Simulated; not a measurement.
# Si3GeNd4In2, PBE: a self-consistent calculation at fixed positions

Program: an electronic-structure code (development build), plane waves with its own PAW datasets. The cell is a crystal's, with a point defect. It was generated, and needn't be a real material.

## Input

Lengths are in Å, energies in eV and positions fractional. Keys for the starting density, mixing and convergence are left out.

```yaml
crystal:
  lattice:
    - [7.360598, -0.005587, -0.001002]
    - [-0.005587, 7.369839, 0.007863]
    - [-0.000578, 0.004537, 4.232043]
  atoms:
    - { symbol: Si, position: [0.369354, 0.876747, 0.025382] }
    - { symbol: Si, position: [0.127828, 0.397151, 0.025066] }
    - { symbol: Si, position: [0.640112, 0.135556, 0.001766] }
    - { symbol: Ge, position: [0.887705, 0.607804, 0.005982] }
    - { symbol: Nd, position: [0.173365, 0.673183, 0.4933] }
    - { symbol: Nd, position: [0.321018, 0.187221, 0.47027] }
    - { symbol: Nd, position: [0.809885, 0.322294, 0.494396] }
    - { symbol: Nd, position: [0.661535, 0.814979, 0.508605] }
    - { symbol: In, position: [0.005566, 0.985923, 0.00535] }
    - { symbol: In, position: [0.494302, 0.493741, 0.96849] }
kpoints:
  mp_grid: { grid: [3, 3, 4], shift: [0.0, 0.5, 0.0] }
magnetization:
  spin_polarized: false
scf:
  occupations: { method: fermi_dirac }
  lower_state_search: "off"
hamiltonian:
  pseudopotentials: { kind: paw }
  xc: pbe
basis:
  ecutwfc: 420
```

## Result

- Free energy: -46721.7612 eV per cell, -4672.1761 eV per atom (its zero depends on the PAW datasets)
- Energy extrapolated to zero smearing: -46720.6208 eV per cell
- Valence electrons: 108
- k-points at the start of the run: 19
- Spin: not polarised

Electrons near each atom are the smooth valence density's integral over a sphere (radii in Å: Si 1.40, Ge 1.40, Nd 1.40, In 1.40). The spheres may overlap, only waves up to 11 Å⁻¹ are summed, and the values aren't ionic charges.

| Atom | Electrons |
|---|---|
| Si 1 | 3.31 |
| Si 2 | 3.45 |
| Si 3 | 3.32 |
| Ge 4 | 13.16 |
| Nd 5 | 11.63 |
| Nd 6 | 11.57 |
| Nd 7 | 11.62 |
| Nd 8 | 11.56 |
| In 9 | 11.46 |
| In 10 | 11.53 |

Long-wave Fourier components of the smooth valence density, as its integral over the cell times exp(-iG·r), in electrons:

| h k l | d, Å | Re | Im |
|---|---|---|---|
| 0 1 0 | 7.370 | -9.78 | 6.34 |
| 1 0 0 | 7.361 | 6.30 | 5.26 |
| 1 -1 0 | 5.212 | 5.02 | -10.7 |
| 1 1 0 | 5.204 | -1.01 | 1.30 |
| 0 0 1 | 4.232 | 0.11 | -1.54 |
| 0 2 0 | 3.685 | -0.91 | -6.69 |
| 2 0 0 | 3.680 | -0.56 | 6.81 |
| 0 1 1 | 3.673 | -7.63 | 4.22 |
| 1 0 -1 | 3.669 | 10.2 | 7.35 |
| 1 0 1 | 3.668 | 6.38 | 2.98 |
| 0 1 -1 | 3.667 | -4.78 | 7.89 |
| 1 -2 0 | 3.297 | 13.4 | 7.47 |
| 2 -1 0 | 3.295 | -12.1 | -11.6 |
| 1 2 0 | 3.293 | -6.86 | -6.91 |

This state isn't known to be the ground state.
